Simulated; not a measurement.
# S6YTa2, revPBE0: a self-consistent calculation at fixed positions

Program: an electronic-structure code (development build), plane waves with its own PAW datasets. The cell is a known structure type with other elements put in, at an estimated volume. It was generated, and needn't be a real material.

## Input

Lengths are in Å, energies in eV and positions fractional. Keys for the starting density, mixing and convergence are left out.

```yaml
crystal:
  lattice:
    - [0.0, 3.364593, 0.0]
    - [6.060278, -1.682296, 0.0]
    - [-1.617123, 1.682296, -9.240445]
  atoms:
    - { symbol: S, position: [0.01129, 0.78154, 0.75896] }
    - { symbol: S, position: [0.98871, 0.21846, 0.24104] }
    - { symbol: "Y", position: [0.0, 0.0, 0.0] }
    - { symbol: S, position: [0.78096, 0.68914, 0.12722] }
    - { symbol: S, position: [0.21904, 0.31086, 0.87278] }
    - { symbol: Ta, position: [0.31514, 0.92395, 0.29367] }
    - { symbol: Ta, position: [0.68486, 0.07605, 0.70633] }
    - { symbol: S, position: [0.34127, 0.22245, 0.53991] }
    - { symbol: S, position: [0.65873, 0.77755, 0.46009] }
kpoints:
  mp_grid: { grid: [4, 2, 1], shift: [0, 0, 0] }
magnetization:
  spin_polarized: false
scf:
  occupations: { method: fermi_dirac }
hamiltonian:
  pseudopotentials: { kind: paw }
  xc: revpbe0
basis:
  ecutwfc: 420
```

## Result

The hybrid ran on the mesh above. Its free energy and density were then corrected to a 6×3×2 mesh, by adding the change that a revPBE run showed between the two meshes.

- Free energy: -29164.2704 eV per cell, -3240.4745 eV per atom (its zero depends on the PAW datasets)
- Valence electrons: 73
- k-points at the start of the run: 6
- Spin: not polarised

Electrons near each atom are the smooth valence density's integral over a sphere (radii in Å: S 1.32, Y 1.40, Ta 1.40). The spheres may overlap, only waves up to 11 Å⁻¹ are summed, and the values aren't ionic charges.

| Atom | Electrons |
|---|---|
| S 1 | 5.48 |
| S 2 | 5.48 |
| Y 3 | 9.44 |
| S 4 | 5.50 |
| S 5 | 5.50 |
| Ta 6 | 11.00 |
| Ta 7 | 11.00 |
| S 8 | 5.36 |
| S 9 | 5.36 |

Long-wave Fourier components of the smooth valence density, as its integral over the cell times exp(-iG·r), in electrons:

| h k l | d, Å | Re | Im |
|---|---|---|---|
| 0 0 1 | 9.240 | 1.08 | 0.00 |
| 0 1 0 | 5.970 | 27.4 | 0.00 |
| 0 1 -1 | 5.462 | -8.66 | 0.00 |
| 0 1 1 | 4.661 | 7.31 | 0.00 |
| 0 0 2 | 4.620 | -9.49 | 0.00 |
| 0 1 -2 | 4.003 | -4.80 | 0.00 |
| 0 1 2 | 3.382 | -6.69 | 0.00 |
| 1 0 0 | 3.216 | 4.35 | 0.00 |
| 1 -1 1 | 3.216 | 4.35 | 0.00 |
| 1 0 1 | 3.165 | 5.14 | 0.00 |
| 1 -1 0 | 3.165 | 5.14 | 0.00 |
| 0 0 3 | 3.080 | 5.79 | 0.00 |
| 0 2 -1 | 2.995 | -1.00 | 0.00 |
| 0 2 0 | 2.985 | -0.66 | 0.00 |

This state isn't known to be the ground state.
